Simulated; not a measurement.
# Pb2Ti2O6, r2SCAN: a self-consistent calculation at fixed positions

Program: an electronic-structure code (development build), plane waves with its own PAW datasets. The cell matches entry 9011191 of the Crystallography Open Database, at 0.981 times its volume per atom.

## Input

Lengths are in Å, energies in eV and positions fractional. Keys for the starting density, mixing and convergence are left out.

```yaml
crystal:
  lattice:
    - [3.87406449, 0.0, 0.0]
    - [0.0, 3.87406449, 0.0]
    - [0.0, 0.0, 8.28070107]
  atoms:
    - { symbol: Pb, position: [0.0, 0.0, 0.0] }
    - { symbol: Pb, position: [0.0, 0.0, 0.5] }
    - { symbol: Ti, position: [0.5, 0.5, 0.2705] }
    - { symbol: Ti, position: [0.5, 0.5, 0.7705] }
    - { symbol: O, position: [0.5, 0.5, 0.0574] }
    - { symbol: O, position: [0.5, 0.5, 0.5574] }
    - { symbol: O, position: [0.5, 0.0, 0.3104] }
    - { symbol: O, position: [0.5, 0.0, 0.8104] }
    - { symbol: O, position: [0.0, 0.5, 0.3104] }
    - { symbol: O, position: [0.0, 0.5, 0.8104] }
kpoints:
  mp_grid: { grid: [5, 5, 2], shift: [0.5, 0.5, 0.0] }
magnetization:
  spin_polarized: true
scf:
  occupations: { method: fermi_dirac }
hamiltonian:
  pseudopotentials: { kind: paw }
  xc: r2scan
basis:
  ecutwfc: 500
```

## Result

- Free energy: -32271.7459 eV per cell, -3227.1746 eV per atom (its zero depends on the PAW datasets)
- Energy extrapolated to zero smearing: -32271.7459 eV per cell
- Valence electrons: 88
- k-points at the start of the run: 12
- Spin: collinear, with every site's spin moment under 0.01 μB

Electrons near each atom are the smooth valence density's integral over a sphere (radii in Å: Pb 1.40, Ti 1.40, O 0.95). The spheres may overlap, only waves up to 11 Å⁻¹ are summed, and the values aren't ionic charges.

| Atom | Electrons |
|---|---|
| Pb 1 | 11.85 |
| Pb 2 | 11.85 |
| Ti 3 | 12.08 |
| Ti 4 | 12.08 |
| O 5 | 5.74 |
| O 6 | 5.74 |
| O 7 | 5.76 |
| O 8 | 5.76 |
| O 9 | 5.76 |
| O 10 | 5.76 |

Long-wave Fourier components of the smooth valence density, as its integral over the cell times exp(-iG·r), in electrons:

| h k l | d, Å | Re | Im |
|---|---|---|---|
| 0 0 2 | 4.140 | -5.02 | 11.8 |
| 0 1 0 | 3.874 | -8.65 | 0.00 |
| 1 0 0 | 3.874 | -8.65 | 0.00 |
| 0 1 2 | 2.829 | 20.7 | 2.23 |
| 0 1 -2 | 2.829 | 20.7 | -2.23 |
| 1 0 2 | 2.829 | 20.7 | 2.23 |
| 1 0 -2 | 2.829 | 20.7 | -2.23 |
| 1 1 0 | 2.739 | 18.3 | 0.00 |
| 1 -1 0 | 2.739 | 18.3 | 0.00 |
| 1 1 2 | 2.285 | 15.8 | -12.0 |
| 1 1 -2 | 2.285 | 15.8 | 12.0 |
| 1 -1 2 | 2.285 | 15.8 | -12.0 |
| 1 -1 -2 | 2.285 | 15.8 | 12.0 |
| 0 0 4 | 2.070 | 19.2 | -24.2 |

This state isn't known to be the ground state.
